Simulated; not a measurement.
# Cd2Te2, PBE with spin-orbit coupling: a self-consistent calculation at fixed positions

Program: an electronic-structure code (development build), plane waves with its own PAW datasets. The cell is a known structure type with other elements put in, at an estimated volume. It was generated, and needn't be a real material.

## Input

Lengths are in Å, energies in eV and positions fractional. Keys for the starting density, mixing and convergence are left out.

```yaml
crystal:
  lattice:
    - [2.261903, 3.917727, 0.0]
    - [-2.261903, 3.917727, 0.0]
    - [0.0, 0.0, 7.376571]
  atoms:
    - { symbol: Cd, position: [0.33333, 0.33334, 0.0] }
    - { symbol: Cd, position: [0.66666, 0.66667, 0.5] }
    - { symbol: Te, position: [0.33333, 0.33334, 0.37679] }
    - { symbol: Te, position: [0.66666, 0.66667, 0.87679] }
kpoints:
  mp_grid: { grid: [5, 5, 3], shift: [0.0, 0.0, 0.0] }
magnetization:
  noncollinear: true
  spin_orbit: true
scf:
  occupations: { method: cold, width: 0.0738 }
hamiltonian:
  pseudopotentials: { kind: paw_fr }
  xc: pbe
basis:
  ecutwfc: 420
```

## Result

- Free energy: -30481.2521 eV per cell, -7620.3130 eV per atom (its zero depends on the PAW datasets)
- Energy extrapolated to zero smearing: -30481.2521 eV per cell
- Valence electrons: 72
- k-points at the start of the run: 10
- Spin: spinor wavefunctions, with every site's spin moment under 0.01 μB

Electrons near each atom are the smooth valence density's integral over a sphere (radii in Å: Cd 1.40, Te 1.40). The spheres may overlap, only waves up to 11 Å⁻¹ are summed, and the values aren't ionic charges.

| Atom | Electrons |
|---|---|
| Cd 1 | 18.79 |
| Cd 2 | 18.79 |
| Te 3 | 14.23 |
| Te 4 | 14.23 |

Long-wave Fourier components of the smooth valence density, as its integral over the cell times exp(-iG·r), in electrons:

| h k l | d, Å | Re | Im |
|---|---|---|---|
| 0 1 0 | 3.918 | -27.0 | 0.00 |
| 1 0 0 | 3.918 | -27.0 | 0.00 |
| 1 1 0 | 3.918 | -27.0 | 0.00 |
| 0 0 2 | 3.688 | 30.7 | 22.1 |
| 0 1 1 | 3.460 | -12.8 | -12.3 |
| 0 1 -1 | 3.460 | 12.8 | -12.3 |
| 1 0 1 | 3.460 | -12.8 | -12.3 |
| 1 0 -1 | 3.460 | 12.8 | -12.3 |
| 1 1 1 | 3.460 | 12.8 | 12.3 |
| 1 1 -1 | 3.460 | -12.8 | 12.3 |
| 0 1 2 | 2.686 | -12.6 | -8.46 |
| 0 1 -2 | 2.686 | -12.6 | 8.46 |
| 1 0 2 | 2.686 | -12.6 | -8.46 |
| 1 0 -2 | 2.686 | -12.6 | 8.46 |

This state isn't known to be the ground state.
